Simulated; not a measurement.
# Li2GePd, a composed functional: a self-consistent calculation at fixed positions

Program: an electronic-structure code (development build), plane waves with its own PAW datasets. The cell is a known structure type with other elements put in, at an estimated volume. It was generated, and needn't be a real material.

## Input

Lengths are in Å, energies in eV and positions fractional. Keys for the starting density, mixing and convergence are left out.

```yaml
crystal:
  lattice:
    - [0.0, 3.05023525, 3.05023525]
    - [3.05023525, 0.0, 3.05023525]
    - [3.05023525, 3.05023525, 0.0]
  atoms:
    - { symbol: Li, position: [0.25, 0.25, 0.25] }
    - { symbol: Li, position: [0.5, 0.5, 0.5] }
    - { symbol: Ge, position: [0.0, 0.0, 0.0] }
    - { symbol: Pd, position: [0.75, 0.75, 0.75] }
kpoints:
  mp_grid: { grid: [5, 5, 5], shift: [0.0, 0.0, 0.0] }
magnetization:
  spin_polarized: false
scf:
  occupations: { method: gaussian, width: 0.0595 }
  lower_state_search: "off"
hamiltonian:
  pseudopotentials: { kind: paw }
  xc: { exchange: { rpw86: 0.4, slater: 0.6 }, correlation: pbesol }
basis:
  ecutwfc: 420
```

## Result

- Free energy: -11542.7826 eV per cell, -2885.6956 eV per atom (its zero depends on the PAW datasets)
- Energy extrapolated to zero smearing: -11542.7799 eV per cell
- Valence electrons: 38
- k-points at the start of the run: 10
- Spin: not polarised

Electrons near each atom are the smooth valence density's integral over a sphere (radii in Å: Li 1.40, Ge 1.40, Pd 1.40). The spheres may overlap, only waves up to 11 Å⁻¹ are summed, and the values aren't ionic charges.

| Atom | Electrons |
|---|---|
| Li 1 | 2.96 |
| Li 2 | 2.93 |
| Ge 3 | 12.91 |
| Pd 4 | 17.38 |

Long-wave Fourier components of the smooth valence density, as the integral over the cell of the density times exp(-iG·r), in electrons:

| h k l | d, Å | Re | Im |
|---|---|---|---|
| 0 0 1 | 3.522 | 8.46 | 11.0 |
| 0 1 0 | 3.522 | 8.46 | 11.0 |
| 1 0 0 | 3.522 | 8.46 | 11.0 |
| 1 1 1 | 3.522 | 8.46 | -11.0 |
| 0 1 1 | 3.050 | -2.03 | 0.00 |
| 1 0 1 | 3.050 | -2.03 | 0.00 |
| 1 1 0 | 3.050 | -2.03 | 0.00 |
| 0 1 -1 | 2.157 | 19.0 | 0.00 |
| 1 0 -1 | 2.157 | 19.0 | 0.00 |
| 1 1 2 | 2.157 | 19.0 | 0.00 |
| 1 2 1 | 2.157 | 19.0 | 0.00 |
| 1 -1 0 | 2.157 | 19.0 | 0.00 |
| 2 1 1 | 2.157 | 19.0 | 0.00 |
| 0 1 2 | 1.839 | 5.36 | -4.99 |

This state isn't known to be the ground state.
